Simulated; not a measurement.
# KCa7F16, PBE: a self-consistent calculation at fixed positions

Program: an electronic-structure code (development build), plane waves with its own PAW datasets. The cell is a crystal's, with a point defect. It was generated, and needn't be a real material.

## Input

Lengths are in Å, energies in eV and positions fractional. Keys for the starting density, mixing and convergence are left out.

```yaml
crystal:
  lattice:
    - [0.0, 5.42202266, 5.42202266]
    - [5.42202266, 0.0, 5.42202266]
    - [5.42202266, 5.42202266, 0.0]
  atoms:
    - { symbol: K, position: [0.0, 0.0, 0.0] }
    - { symbol: Ca, position: [0.0, 0.0, 0.5] }
    - { symbol: Ca, position: [0.0, 0.5, 0.0] }
    - { symbol: Ca, position: [0.0, 0.5, 0.5] }
    - { symbol: Ca, position: [0.5, 0.0, 0.0] }
    - { symbol: Ca, position: [0.5, 0.0, 0.5] }
    - { symbol: Ca, position: [0.5, 0.5, 0.0] }
    - { symbol: Ca, position: [0.5, 0.5, 0.5] }
    - { symbol: F, position: [0.127235733, 0.127235733, 0.127235733], spin: 0.125 }
    - { symbol: F, position: [0.127235733, 0.127235733, 0.618292801], spin: 0.125 }
    - { symbol: F, position: [0.127235733, 0.618292801, 0.127235733], spin: 0.125 }
    - { symbol: F, position: [0.125, 0.625, 0.625] }
    - { symbol: F, position: [0.618292801, 0.127235733, 0.127235733], spin: 0.125 }
    - { symbol: F, position: [0.625, 0.125, 0.625] }
    - { symbol: F, position: [0.625, 0.625, 0.125] }
    - { symbol: F, position: [0.625, 0.625, 0.625] }
    - { symbol: F, position: [0.375, 0.375, 0.375] }
    - { symbol: F, position: [0.375, 0.375, 0.875] }
    - { symbol: F, position: [0.375, 0.875, 0.375] }
    - { symbol: F, position: [0.381707199, 0.872764267, 0.872764267], spin: 0.125 }
    - { symbol: F, position: [0.875, 0.375, 0.375] }
    - { symbol: F, position: [0.872764267, 0.381707199, 0.872764267], spin: 0.125 }
    - { symbol: F, position: [0.872764267, 0.872764267, 0.381707199], spin: 0.125 }
    - { symbol: F, position: [0.872764267, 0.872764267, 0.872764267], spin: 0.125 }
kpoints:
  mp_grid: { grid: [3, 3, 3], shift: [0.0, 0.0, 0.0] }
magnetization:
  spin_polarized: true
scf:
  occupations: { method: fermi_dirac }
hamiltonian:
  pseudopotentials: { kind: paw }
  xc: pbe
basis:
  ecutwfc: 420
```

## Result

- Free energy: -27231.7229 eV per cell, -1134.6551 eV per atom (its zero depends on the PAW datasets)
- Energy extrapolated to zero smearing: -27231.5367 eV per cell
- Valence electrons: 191
- k-points at the start of the run: 4
- Spin: collinear, with every site's spin moment under 0.01 μB

Electrons near each atom are the smooth valence density's integral over a sphere (radii in Å: K 1.40, Ca 1.40, F 0.96). The spheres may overlap, only waves up to 11 Å⁻¹ are summed, and the values aren't ionic charges.

| Atom | Electrons |
|---|---|
| K 1 | 8.11 |
| Ca 2 | 8.56 |
| Ca 3 | 8.56 |
| Ca 4 | 8.56 |
| Ca 5 | 8.56 |
| Ca 6 | 8.56 |
| Ca 7 | 8.56 |
| Ca 8 | 8.55 |
| F 9 | 6.71 |
| F 10 | 6.71 |
| F 11 | 6.71 |
| F 12 | 6.73 |
| F 13 | 6.71 |
| F 14 | 6.73 |
| F 15 | 6.73 |
| F 16 | 6.73 |
| F 17 | 6.73 |
| F 18 | 6.73 |
| F 19 | 6.73 |
| F 20 | 6.71 |
| F 21 | 6.73 |
| F 22 | 6.71 |
| F 23 | 6.71 |
| F 24 | 6.71 |

Long-wave Fourier components of the smooth valence density, as its integral over the cell times exp(-iG·r), in electrons:

| h k l | d, Å | Re | Im |
|---|---|---|---|
| 0 0 1 | 6.261 | -1.41 | 0.00 |
| 0 1 0 | 6.261 | -1.41 | 0.00 |
| 1 0 0 | 6.261 | -1.41 | 0.00 |
| 1 1 1 | 6.261 | -1.41 | 0.00 |
| 0 1 1 | 5.422 | -2.10 | 0.00 |
| 1 0 1 | 5.422 | -2.10 | 0.00 |
| 1 1 0 | 5.422 | -2.10 | 0.00 |
| 0 1 -1 | 3.834 | -0.47 | 0.00 |
| 1 0 -1 | 3.834 | -0.47 | 0.00 |
| 1 1 2 | 3.834 | -0.47 | 0.00 |
| 1 2 1 | 3.834 | -0.47 | 0.00 |
| 1 -1 0 | 3.834 | -0.47 | 0.00 |
| 2 1 1 | 3.834 | -0.47 | 0.00 |
| 1 1 -1 | 3.270 | -0.71 | 0.00 |

This state isn't known to be the ground state.
